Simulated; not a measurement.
# Pt4La2, r2SCAN: a self-consistent calculation at fixed positions

Program: an electronic-structure code (development build), plane waves with its own PAW datasets. The cell matches entry 1523578 of the Crystallography Open Database, at 1.013 times its volume per atom.

## Input

Lengths are in Å, energies in eV and positions fractional. Keys for the starting density, mixing and convergence are left out.

```yaml
crystal:
  lattice:
    - [0.0, 3.907789, 3.907789]
    - [3.907789, 0.0, 3.907789]
    - [3.907789, 3.907789, 0.0]
  atoms:
    - { symbol: Pt, position: [0.625, 0.625, 0.625] }
    - { symbol: Pt, position: [0.125, 0.625, 0.625] }
    - { symbol: Pt, position: [0.625, 0.625, 0.125] }
    - { symbol: Pt, position: [0.625, 0.125, 0.625] }
    - { symbol: La, position: [0.0, 0.0, 0.0] }
    - { symbol: La, position: [0.25, 0.25, 0.25] }
kpoints:
  mp_grid: { grid: [4, 4, 4], shift: [0.0, 0.0, 0.0] }
magnetization:
  spin_polarized: false
scf:
  occupations: { method: fermi_dirac, width: 0.1205 }
  lower_state_search: "off"
hamiltonian:
  pseudopotentials: { kind: paw }
  xc: r2scan
basis:
  ecutwfc: 500
```

## Result

- Free energy: -62683.4872 eV per cell, -10447.2479 eV per atom (its zero depends on the PAW datasets)
- Energy extrapolated to zero smearing: -62683.3966 eV per cell
- Valence electrons: 94
- k-points at the start of the run: 8
- Spin: not polarised

Electrons near each atom are the smooth valence density's integral over a sphere (radii in Å: Pt 1.40, La 1.40). The spheres may overlap, only waves up to 11 Å⁻¹ are summed, and the values aren't ionic charges.

| Atom | Electrons |
|---|---|
| Pt 1 | 17.09 |
| Pt 2 | 17.09 |
| Pt 3 | 17.09 |
| Pt 4 | 17.09 |
| La 5 | 8.27 |
| La 6 | 8.27 |

Long-wave Fourier components of the smooth valence density, as its integral over the cell times exp(-iG·r), in electrons:

| h k l | d, Å | Re | Im |
|---|---|---|---|
| 0 1 0 | 4.512 | -13.5 | 13.5 |
| 1 0 0 | 4.512 | -13.5 | 13.5 |
| 0 0 1 | 4.512 | -13.5 | 13.5 |
| 1 1 1 | 4.512 | -13.5 | -13.5 |
| 1 -1 0 | 2.763 | 6.66 | 0.00 |
| 0 1 -1 | 2.763 | 6.66 | 0.00 |
| 1 0 -1 | 2.763 | 6.66 | 0.00 |
| 1 2 1 | 2.763 | 6.66 | 0.00 |
| 2 1 1 | 2.763 | 6.66 | 0.00 |
| 1 1 2 | 2.763 | 6.66 | 0.00 |
| 1 2 0 | 2.357 | 14.1 | 14.1 |
| 1 -1 1 | 2.357 | 14.1 | -14.1 |
| 1 -1 -1 | 2.357 | 14.1 | 14.1 |
| 2 1 0 | 2.357 | 14.1 | 14.1 |

This state isn't known to be the ground state.
